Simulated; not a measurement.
# Rh4Dy2, r2SCAN: a self-consistent calculation at fixed positions

Program: an electronic-structure code (development build), plane waves with its own PAW datasets. The cell is a known structure type with other elements put in, then strained and with its atoms displaced. It was generated, and needn't be a real material.

## Input

Lengths are in Å, energies in eV and positions fractional. Keys for the starting density, mixing and convergence are left out.

```yaml
crystal:
  lattice:
    - [0.012982, 3.794401, 3.769899]
    - [3.753529, -0.004125, 3.787006]
    - [3.74988, 3.807859, -0.000476]
  atoms:
    - { symbol: Rh, position: [0.587824, 0.624267, 0.605328] }
    - { symbol: Rh, position: [0.152115, 0.63718, 0.618247] }
    - { symbol: Rh, position: [0.600804, 0.553421, 0.187845] }
    - { symbol: Rh, position: [0.639777, 0.093617, 0.630249] }
    - { symbol: Dy, position: [0.002526, 0.026406, 0.971586] }
    - { symbol: Dy, position: [0.244311, 0.258584, 0.255575] }
kpoints:
  mp_grid: { grid: [4, 4, 4], shift: [0.0, 0.0, 0.0] }
magnetization:
  spin_polarized: false
scf:
  occupations: { method: fermi_dirac }
  lower_state_search: standard
hamiltonian:
  pseudopotentials: { kind: paw }
  xc: r2scan
basis:
  ecutwfc: 500
```

## Result

- Free energy: -46890.5662 eV per cell, -7815.0944 eV per atom (its zero depends on the PAW datasets)
- Energy extrapolated to zero smearing: -46890.2304 eV per cell
- Valence electrons: 108
- k-points at the start of the run: 36
- Spin: not polarised

Electrons near each atom are the smooth valence density's integral over a sphere (radii in Å: Rh 1.40, Dy 1.40). The spheres may overlap, only waves up to 11 Å⁻¹ are summed, and the values aren't ionic charges.

| Atom | Electrons |
|---|---|
| Rh 1 | 16.61 |
| Rh 2 | 16.65 |
| Rh 3 | 16.59 |
| Rh 4 | 16.44 |
| Dy 5 | 17.90 |
| Dy 6 | 17.94 |

Long-wave Fourier components of the smooth valence density, as its integral over the cell times exp(-iG·r), in electrons:

| h k l | d, Å | Re | Im |
|---|---|---|---|
| 0 1 0 | 4.369 | -5.43 | -1.42 |
| 0 0 1 | 4.363 | -9.95 | 2.06 |
| 1 1 1 | 4.363 | -5.59 | -1.17 |
| 1 0 0 | 4.343 | -7.14 | -1.32 |
| 1 0 1 | 3.803 | 7.28 | 2.77 |
| 1 1 0 | 3.779 | 11.6 | -0.23 |
| 0 1 1 | 3.745 | -1.53 | 1.41 |
| 0 1 -1 | 2.687 | 25.8 | -15.9 |
| 2 1 1 | 2.674 | 24.6 | 0.86 |
| 1 1 2 | 2.672 | 23.8 | -2.90 |
| 1 2 1 | 2.666 | 21.3 | -5.99 |
| 1 -1 0 | 2.665 | 22.5 | 5.78 |
| 1 0 -1 | 2.654 | 24.1 | -3.90 |
| 1 0 2 | 2.292 | 20.6 | 21.8 |

This state isn't known to be the ground state.
